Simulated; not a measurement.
# Ag2Cd4Si2S8, PBE: a self-consistent calculation at fixed positions

Program: an electronic-structure code (development build), plane waves with its own PAW datasets. The cell is a known structure type with other elements put in, then strained and with its atoms displaced. It was generated, and needn't be a real material.

## Input

Lengths are in Å, energies in eV and positions fractional. Keys for the starting density, mixing and convergence are left out.

```yaml
crystal:
  lattice:
    - [8.143327, 0.05441, -0.086499]
    - [0.046388, 6.896383, -0.177989]
    - [-0.070153, -0.16932, 6.747412]
  atoms:
    - { symbol: Ag, position: [0.005583, 0.311568, 0.533557] }
    - { symbol: Ag, position: [0.518011, 0.679232, 0.011746] }
    - { symbol: Cd, position: [0.214727, 0.842497, 0.509866] }
    - { symbol: Cd, position: [0.218613, 0.136367, 0.002341] }
    - { symbol: Cd, position: [0.730167, 0.811745, 0.524639] }
    - { symbol: Cd, position: [0.749496, 0.176539, 0.016484] }
    - { symbol: Si, position: [0.516357, 0.298583, 0.530251] }
    - { symbol: Si, position: [0.000324, 0.678938, 0.011427] }
    - { symbol: S, position: [0.266053, 0.170267, 0.394722] }
    - { symbol: S, position: [0.231996, 0.832801, 0.879992] }
    - { symbol: S, position: [0.727622, 0.202197, 0.398483] }
    - { symbol: S, position: [0.757256, 0.866898, 0.905099] }
    - { symbol: S, position: [0.008599, 0.661183, 0.358014] }
    - { symbol: S, position: [0.491159, 0.317198, 0.857807] }
    - { symbol: S, position: [0.511947, 0.671822, 0.389705] }
    - { symbol: S, position: [0.977412, 0.396602, 0.891019] }
kpoints:
  mp_grid: { grid: [3, 3, 3], shift: [0.5, 0.0, 0.0] }
magnetization:
  spin_polarized: false
scf:
  occupations: { method: fermi_dirac }
  lower_state_search: "off"
hamiltonian:
  pseudopotentials: { kind: paw }
  xc: pbe
basis:
  ecutwfc: 420
```

## Result

- Free energy: -56690.2881 eV per cell, -3543.1430 eV per atom (its zero depends on the PAW datasets)
- Energy extrapolated to zero smearing: -56690.1847 eV per cell
- Valence electrons: 174
- k-points at the start of the run: 14
- Spin: not polarised

Electrons near each atom are the smooth valence density's integral over a sphere (radii in Å: Ag 1.40, Cd 1.40, Si 1.40, S 1.32). The spheres may overlap, only waves up to 11 Å⁻¹ are summed, and the values aren't ionic charges.

| Atom | Electrons |
|---|---|
| Ag 1 | 18.06 |
| Ag 2 | 18.00 |
| Cd 3 | 18.87 |
| Cd 4 | 18.81 |
| Cd 5 | 18.86 |
| Cd 6 | 18.90 |
| Si 7 | 3.51 |
| Si 8 | 3.45 |
| S 9 | 5.36 |
| S 10 | 5.50 |
| S 11 | 5.50 |
| S 12 | 5.49 |
| S 13 | 5.41 |
| S 14 | 5.36 |
| S 15 | 5.41 |
| S 16 | 5.50 |

Long-wave Fourier components of the smooth valence density, as its integral over the cell times exp(-iG·r), in electrons:

| h k l | d, Å | Re | Im |
|---|---|---|---|
| 1 0 0 | 8.142 | 4.94 | 2.95 |
| 0 1 0 | 6.889 | 19.3 | 1.52 |
| 0 0 1 | 6.740 | 0.28 | 4.57 |
| 1 1 0 | 5.292 | 1.80 | -31.0 |
| 1 0 -1 | 5.245 | -23.3 | -0.67 |
| 1 -1 0 | 5.227 | 2.09 | 16.4 |
| 1 0 1 | 5.140 | -22.5 | 6.60 |
| 0 1 -1 | 4.945 | 1.61 | -22.3 |
| 0 1 1 | 4.700 | 2.89 | -21.3 |
| 1 1 -1 | 4.272 | 12.5 | 0.41 |
| 1 -1 1 | 4.182 | 6.50 | 2.94 |
| 1 -1 -1 | 4.081 | 9.20 | 1.54 |
| 2 0 0 | 4.071 | -26.4 | -22.0 |
| 1 1 1 | 4.061 | 13.8 | -6.27 |

This state isn't known to be the ground state.
